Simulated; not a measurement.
# Os4S8, a composed functional: a self-consistent calculation at fixed positions

Program: an electronic-structure code (development build), plane waves with its own PAW datasets. The cell is a slab in vacuum. It was generated, and needn't be a real material.

## Input

Lengths are in Å, energies in eV and positions fractional. Keys for the starting density, mixing and convergence are left out.

```yaml
crystal:
  lattice:
    - [5.416229, 0.0, 0.0]
    - [-0.004451, -5.508404, 0.0]
    - [0.0, 0.0, 21.16249566]
  atoms:
    - { symbol: Os, position: [0.959646, 0.038251, 0.57317211] }
    - { symbol: Os, position: [0.523271, 0.0066, 0.42961013] }
    - { symbol: Os, position: [0.000145, 0.499796, 0.4298354] }
    - { symbol: Os, position: [0.467176, 0.471478, 0.55878611] }
    - { symbol: S, position: [0.357802, 0.385202, 0.40165395] }
    - { symbol: S, position: [0.826632, 0.565674, 0.59144637] }
    - { symbol: S, position: [0.633686, 0.116523, 0.52143508] }
    - { symbol: S, position: [0.048755, 0.91344, 0.46641129] }
    - { symbol: S, position: [0.597043, 0.618193, 0.44620503] }
    - { symbol: S, position: [0.102543, 0.383271, 0.53016038] }
    - { symbol: S, position: [0.341881, 0.817161, 0.59834605] }
    - { symbol: S, position: [0.848282, 0.131442, 0.40168289] }
kpoints:
  mp_grid: { grid: [4, 3, 1], shift: [0.0, 0.0, 0.0] }
magnetization:
  spin_polarized: false
scf:
  occupations: { method: fermi_dirac }
  lower_state_search: "off"
hamiltonian:
  pseudopotentials: { kind: paw }
  xc: { exchange: rpw86, correlation: lyp }
efield:
  axis: 3
  dipole_correction: true
  amplitude: -0.114
basis:
  ecutwfc: 420
```

## Result

- Free energy: -53116.0879 eV per cell, -4426.3407 eV per atom (its zero depends on the PAW datasets)
- Energy extrapolated to zero smearing: -53115.9603 eV per cell
- Valence electrons: 112
- k-points at the start of the run: 7
- Spin: not polarised

Electrons near each atom are the smooth valence density's integral over a sphere (radii in Å: Os 1.40, S 1.32). The spheres may overlap, only waves up to 11 Å⁻¹ are summed, and the values aren't ionic charges.

| Atom | Electrons |
|---|---|
| Os 1 | 15.08 |
| Os 2 | 15.71 |
| Os 3 | 15.41 |
| Os 4 | 15.53 |
| S 5 | 5.97 |
| S 6 | 5.66 |
| S 7 | 6.19 |
| S 8 | 5.68 |
| S 9 | 5.96 |
| S 10 | 6.15 |
| S 11 | 5.50 |
| S 12 | 6.25 |

Long-wave Fourier components of the smooth valence density, as the integral over the cell of the density times exp(-iG·r), in electrons:

| h k l | d, Å | Re | Im |
|---|---|---|---|
| 0 0 1 | 21.163 | -99.7 | -2.23 |
| 0 0 2 | 10.581 | 67.4 | 3.50 |
| 0 0 3 | 7.054 | -26.8 | -3.34 |
| 0 1 0 | 5.508 | -2.37 | -7.08 |
| 1 0 0 | 5.416 | 0.55 | 4.75 |
| 0 1 1 | 5.331 | -0.45 | 6.60 |
| 0 1 -1 | 5.331 | 4.94 | 6.42 |
| 0 0 4 | 5.291 | -9.76 | 1.87 |
| 1 0 1 | 5.247 | 0.75 | -2.98 |
| 1 0 -1 | 5.247 | -1.41 | -5.62 |
| 0 1 2 | 4.886 | 1.15 | -4.84 |
| 0 1 -2 | 4.886 | -4.98 | -5.12 |
| 1 0 2 | 4.821 | -2.10 | 0.99 |
| 1 0 -2 | 4.821 | 1.60 | 5.06 |

This state isn't known to be the ground state.
